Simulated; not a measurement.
# GeZn2, PBE: a self-consistent calculation at fixed positions

Program: an electronic-structure code (development build), plane waves with its own PAW datasets. The cell is a known structure type with other elements put in, at an estimated volume. It was generated, and needn't be a real material.

## Input

Lengths are in Å, energies in eV and positions fractional. Keys for the starting density, mixing and convergence are left out.

```yaml
crystal:
  lattice:
    - [3.576038, 0.0, 0.0]
    - [-1.788019, 3.096941, 0.0]
    - [0.0, 0.0, 5.606358]
  atoms:
    - { symbol: Ge, position: [0.0, 0.0, 0.0] }
    - { symbol: Zn, position: [0.33333, 0.66667, 0.265] }
    - { symbol: Zn, position: [0.66667, 0.33333, 0.735] }
kpoints:
  mp_grid: { grid: [6, 6, 3], shift: [0.0, 0.0, 0.0] }
magnetization:
  spin_polarized: false
scf:
  occupations: { method: fermi_dirac, width: 0.016 }
  lower_state_search: "off"
hamiltonian:
  pseudopotentials: { kind: paw }
  xc: pbe
basis:
  ecutwfc: 420
```

## Result

- Free energy: -10931.7605 eV per cell, -3643.9202 eV per atom (its zero depends on the PAW datasets)
- Energy extrapolated to zero smearing: -10931.7591 eV per cell
- Valence electrons: 38
- k-points at the start of the run: 17
- Spin: not polarised

Electrons near each atom are the smooth valence density's integral over a sphere (radii in Å: Ge 1.40, Zn 1.40). The spheres may overlap, only waves up to 11 Å⁻¹ are summed, and the values aren't ionic charges.

| Atom | Electrons |
|---|---|
| Ge 1 | 13.01 |
| Zn 2 | 11.16 |
| Zn 3 | 11.16 |

Long-wave Fourier components of the smooth valence density, as its integral over the cell times exp(-iG·r), in electrons:

| h k l | d, Å | Re | Im |
|---|---|---|---|
| 0 0 1 | 5.606 | 10.3 | 0.00 |
| 1 0 0 | 3.097 | 1.29 | 0.00 |
| 0 1 0 | 3.097 | 1.29 | 0.00 |
| 1 -1 0 | 3.097 | 1.29 | 0.00 |
| 0 0 2 | 2.803 | -6.70 | 0.00 |
| 1 0 1 | 2.711 | -3.87 | 0.00 |
| 1 0 -1 | 2.711 | 23.4 | 0.00 |
| 0 1 1 | 2.711 | 23.4 | 0.00 |
| 0 1 -1 | 2.711 | -3.87 | 0.00 |
| 1 -1 1 | 2.711 | 23.4 | 0.00 |
| 1 -1 -1 | 2.711 | -3.87 | 0.00 |
| 1 0 2 | 2.078 | 16.0 | 0.00 |
| 1 0 -2 | 2.078 | 11.9 | 0.00 |
| 0 1 2 | 2.078 | 11.9 | 0.00 |

This state isn't known to be the ground state.
